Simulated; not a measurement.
# F6LiAgCs2, PBE with spin-orbit coupling: a self-consistent calculation at fixed positions

Program: an electronic-structure code (development build), plane waves with its own PAW datasets. The cell is a known structure type with other elements put in, then strained and with its atoms displaced. It was generated, and needn't be a real material.

## Input

Lengths are in Å, energies in eV and positions fractional. Keys for the starting density, mixing and convergence are left out.

```yaml
crystal:
  lattice:
    - [-0.082879, 4.412827, 4.371505]
    - [4.328511, -0.080518, 4.369143]
    - [4.287631, 4.369585, -0.039637]
  atoms:
    - { symbol: F, position: [0.766398, 0.233652, 0.234654] }
    - { symbol: F, position: [0.23273, 0.76715, 0.226934] }
    - { symbol: F, position: [0.229972, 0.771224, 0.769838] }
    - { symbol: F, position: [0.770138, 0.228631, 0.774365] }
    - { symbol: F, position: [0.225849, 0.235743, 0.777597] }
    - { symbol: F, position: [0.766059, 0.766686, 0.234957] }
    - { symbol: Li, position: [0.49934, 0.506427, 0.489306] }
    - { symbol: Ag, position: [0.009651, 0.993215, 0.002139] }
    - { symbol: Cs, position: [0.258391, 0.246819, 0.252629] }
    - { symbol: Cs, position: [0.739404, 0.758507, 0.753112] }
kpoints:
  mp_grid: { grid: [4, 4, 4], shift: [0.0, 0.5, 0.5] }
magnetization:
  noncollinear: true
  spin_orbit: true
scf:
  occupations: { method: fermi_dirac }
hamiltonian:
  pseudopotentials: { kind: paw_fr }
  xc: pbe
basis:
  ecutwfc: 420
```

## Result

- Free energy: -24001.6863 eV per cell, -2400.1686 eV per atom (its zero depends on the PAW datasets)
- Energy extrapolated to zero smearing: -24001.5689 eV per cell
- Valence electrons: 82
- k-points at the start of the run: 32
- Spin: spinor wavefunctions, with every site's spin moment under 0.01 μB

Electrons near each atom are the smooth valence density's integral over a sphere (radii in Å: F 0.96, Li 1.40, Ag 1.40, Cs 1.40). The spheres may overlap, only waves up to 11 Å⁻¹ are summed, and the values aren't ionic charges.

| Atom | Electrons |
|---|---|
| F 1 | 6.67 |
| F 2 | 6.69 |
| F 3 | 6.69 |
| F 4 | 6.66 |
| F 5 | 6.68 |
| F 6 | 6.67 |
| Li 7 | 2.37 |
| Ag 8 | 18.45 |
| Cs 9 | 6.72 |
| Cs 10 | 6.72 |

Long-wave Fourier components of the smooth valence density, as its integral over the cell times exp(-iG·r), in electrons:

| h k l | d, Å | Re | Im |
|---|---|---|---|
| 1 0 0 | 5.119 | 17.7 | -0.89 |
| 0 1 0 | 5.114 | 18.5 | 0.73 |
| 0 0 1 | 5.051 | 18.8 | -0.47 |
| 1 1 1 | 4.991 | 18.4 | -0.61 |
| 1 0 1 | 4.430 | 19.9 | -0.91 |
| 1 1 0 | 4.390 | 19.8 | -0.47 |
| 0 1 1 | 4.348 | 19.8 | 0.74 |
| 1 -1 0 | 3.148 | 10.5 | -0.76 |
| 0 1 -1 | 3.132 | 10.5 | -0.03 |
| 2 1 1 | 3.105 | 10.3 | -1.26 |
| 1 0 -1 | 3.104 | 10.4 | -1.60 |
| 1 2 1 | 3.074 | 10.1 | 0.68 |
| 1 1 2 | 3.060 | 10.2 | -0.96 |
| 1 -1 1 | 2.690 | 7.67 | -1.42 |

A later search on this cell and these settings reached a state 19 meV per atom lower, so the state above isn't the ground state.
